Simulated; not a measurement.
# Cr2F10Ca2, PBE: a self-consistent calculation at fixed positions

Program: an electronic-structure code (development build), plane waves with its own PAW datasets. The cell is strained, with displaced atoms. It was generated, and needn't be a real material.

## Input

Lengths are in Å, energies in eV and positions fractional. Keys for the starting density, mixing and convergence are left out.

```yaml
crystal:
  lattice:
    - [4.388152, 3.01541, 0.099441]
    - [4.513997, -3.190509, 0.000888]
    - [3.171465, -0.167098, -6.661064]
  atoms:
    - { symbol: Cr, position: [0.020209, 0.98749, 0.003963] }
    - { symbol: Cr, position: [0.005244, 0.989225, 0.498658] }
    - { symbol: F, position: [0.748103, 0.772575, 0.117429] }
    - { symbol: F, position: [0.200881, 0.242921, 0.390495] }
    - { symbol: F, position: [0.251066, 0.221481, 0.885172] }
    - { symbol: F, position: [0.770283, 0.763903, 0.615868] }
    - { symbol: Ca, position: [0.554344, 0.469494, 0.74047] }
    - { symbol: Ca, position: [0.465943, 0.545256, 0.250067] }
    - { symbol: F, position: [0.730396, 0.312961, 0.018953] }
    - { symbol: F, position: [0.715801, 0.290118, 0.478565] }
    - { symbol: F, position: [0.272535, 0.715613, 0.977989] }
    - { symbol: F, position: [0.296011, 0.720315, 0.528233] }
    - { symbol: F, position: [0.915291, 0.061131, 0.749096] }
    - { symbol: F, position: [0.082126, 0.938462, 0.251728] }
kpoints:
  mp_grid: { grid: [4, 4, 3], shift: [0.0, 0.5, 0.0] }
magnetization:
  spin_polarized: false
scf:
  occupations: { method: fermi_dirac }
  lower_state_search: "off"
hamiltonian:
  pseudopotentials: { kind: paw }
  xc: pbe
basis:
  ecutwfc: 420
```

## Result

- Free energy: -18484.6941 eV per cell, -1320.3353 eV per atom (its zero depends on the PAW datasets)
- Energy extrapolated to zero smearing: -18484.3934 eV per cell
- Valence electrons: 118
- k-points at the start of the run: 24
- Spin: not polarised

Electrons near each atom are the smooth valence density's integral over a sphere (radii in Å: Cr 1.40, F 0.96, Ca 1.40). The spheres may overlap, only waves up to 11 Å⁻¹ are summed, and the values aren't ionic charges.

| Atom | Electrons |
|---|---|
| Cr 1 | 15.05 |
| Cr 2 | 15.36 |
| F 3 | 6.74 |
| F 4 | 6.75 |
| F 5 | 6.73 |
| F 6 | 6.76 |
| Ca 7 | 8.70 |
| Ca 8 | 8.67 |
| F 9 | 6.75 |
| F 10 | 6.80 |
| F 11 | 6.86 |
| F 12 | 6.83 |
| F 13 | 6.76 |
| F 14 | 6.81 |

Long-wave Fourier components of the smooth valence density, as its integral over the cell times exp(-iG·r), in electrons:

| h k l | d, Å | Re | Im |
|---|---|---|---|
| 0 0 1 | 6.694 | -0.73 | 0.12 |
| 0 1 0 | 4.973 | 16.5 | 2.75 |
| 1 0 0 | 4.865 | 17.3 | -0.32 |
| 0 1 1 | 4.677 | 5.10 | 0.54 |
| 1 0 1 | 4.445 | -6.81 | -2.32 |
| 1 1 1 | 4.359 | -3.25 | -1.01 |
| 1 1 0 | 4.040 | 47.4 | -4.71 |
| 1 0 -1 | 3.569 | 5.28 | -0.31 |
| 0 1 -1 | 3.540 | -4.23 | 0.56 |
| 1 1 2 | 3.360 | 19.3 | -1.93 |
| 0 0 2 | 3.347 | 21.2 | -1.36 |
| 0 1 2 | 3.234 | 37.9 | 0.93 |
| 1 0 2 | 3.107 | 38.2 | -0.95 |
| 1 -1 0 | 3.100 | 37.6 | -2.77 |

This state isn't known to be the ground state.
